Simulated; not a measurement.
# Nd2Li2Pt2O6, RPBE: a self-consistent calculation at fixed positions

Program: an electronic-structure code (development build), plane waves with its own PAW datasets. The cell is a known structure type with other elements put in, then strained and with its atoms displaced. It was generated, and needn't be a real material.

## Input

Lengths are in Å, energies in eV and positions fractional. Keys for the starting density, mixing and convergence are left out.

```yaml
crystal:
  lattice:
    - [0.051361, 3.657276, 0.033467]
    - [6.083164, -1.742663, -0.013042]
    - [1.757666, -0.035626, -6.590256]
  atoms:
    - { symbol: Nd, position: [0.619182, 0.303239, 0.932399] }
    - { symbol: Nd, position: [0.325095, 0.700192, 0.083133] }
    - { symbol: Li, position: [0.99595, 0.050901, 0.229032] }
    - { symbol: Li, position: [0.973548, 0.973458, 0.791502] }
    - { symbol: Pt, position: [0.37936, 0.732603, 0.564643] }
    - { symbol: Pt, position: [0.649037, 0.272953, 0.434707] }
    - { symbol: O, position: [0.849111, 0.668243, 0.874918] }
    - { symbol: O, position: [0.19688, 0.326481, 0.146342] }
    - { symbol: O, position: [0.483094, 0.983006, 0.821984] }
    - { symbol: O, position: [0.532966, 0.014404, 0.199116] }
    - { symbol: O, position: [0.159652, 0.297326, 0.725622] }
    - { symbol: O, position: [0.849942, 0.695611, 0.279624] }
kpoints:
  mp_grid: { grid: [5, 3, 3], shift: [0.0, 0.0, 0.0] }
magnetization:
  spin_polarized: false
scf:
  occupations: { method: fermi_dirac }
  lower_state_search: "off"
hamiltonian:
  pseudopotentials: { kind: paw }
  xc: rpbe
basis:
  ecutwfc: 420
```

## Result

- Free energy: -43580.6412 eV per cell, -3631.7201 eV per atom (its zero depends on the PAW datasets)
- Energy extrapolated to zero smearing: -43580.2586 eV per cell
- Valence electrons: 106
- k-points at the start of the run: 23
- Spin: not polarised

Electrons near each atom are the smooth valence density's integral over a sphere (radii in Å: Nd 1.40, Li 1.40, Pt 1.40, O 0.95). The spheres may overlap, only waves up to 11 Å⁻¹ are summed, and the values aren't ionic charges.

| Atom | Electrons |
|---|---|
| Nd 1 | 11.94 |
| Nd 2 | 11.95 |
| Li 3 | 5.18 |
| Li 4 | 4.62 |
| Pt 5 | 16.50 |
| Pt 6 | 16.52 |
| O 7 | 5.69 |
| O 8 | 5.71 |
| O 9 | 5.69 |
| O 10 | 5.69 |
| O 11 | 5.56 |
| O 12 | 5.56 |

Long-wave Fourier components of the smooth valence density, as its integral over the cell times exp(-iG·r), in electrons:

| h k l | d, Å | Re | Im |
|---|---|---|---|
| 0 0 1 | 6.590 | 1.95 | -1.87 |
| 0 1 0 | 5.901 | -3.76 | -0.30 |
| 0 1 1 | 5.096 | -2.21 | 0.40 |
| 0 1 -1 | 3.923 | 2.26 | -0.47 |
| 1 0 0 | 3.524 | -21.2 | -0.12 |
| 1 -1 0 | 3.461 | -19.1 | -0.37 |
| 0 0 2 | 3.295 | 4.05 | 1.05 |
| 0 1 2 | 3.256 | 4.24 | 1.53 |
| 1 -1 -1 | 3.188 | 8.53 | -4.45 |
| 1 0 1 | 3.187 | 9.74 | -2.74 |
| 1 0 -1 | 3.034 | 1.35 | -1.59 |
| 0 2 1 | 2.996 | 7.61 | 0.17 |
| 1 -1 1 | 2.953 | 4.20 | -1.62 |
| 0 2 0 | 2.951 | -30.9 | 0.09 |

This state isn't known to be the ground state.
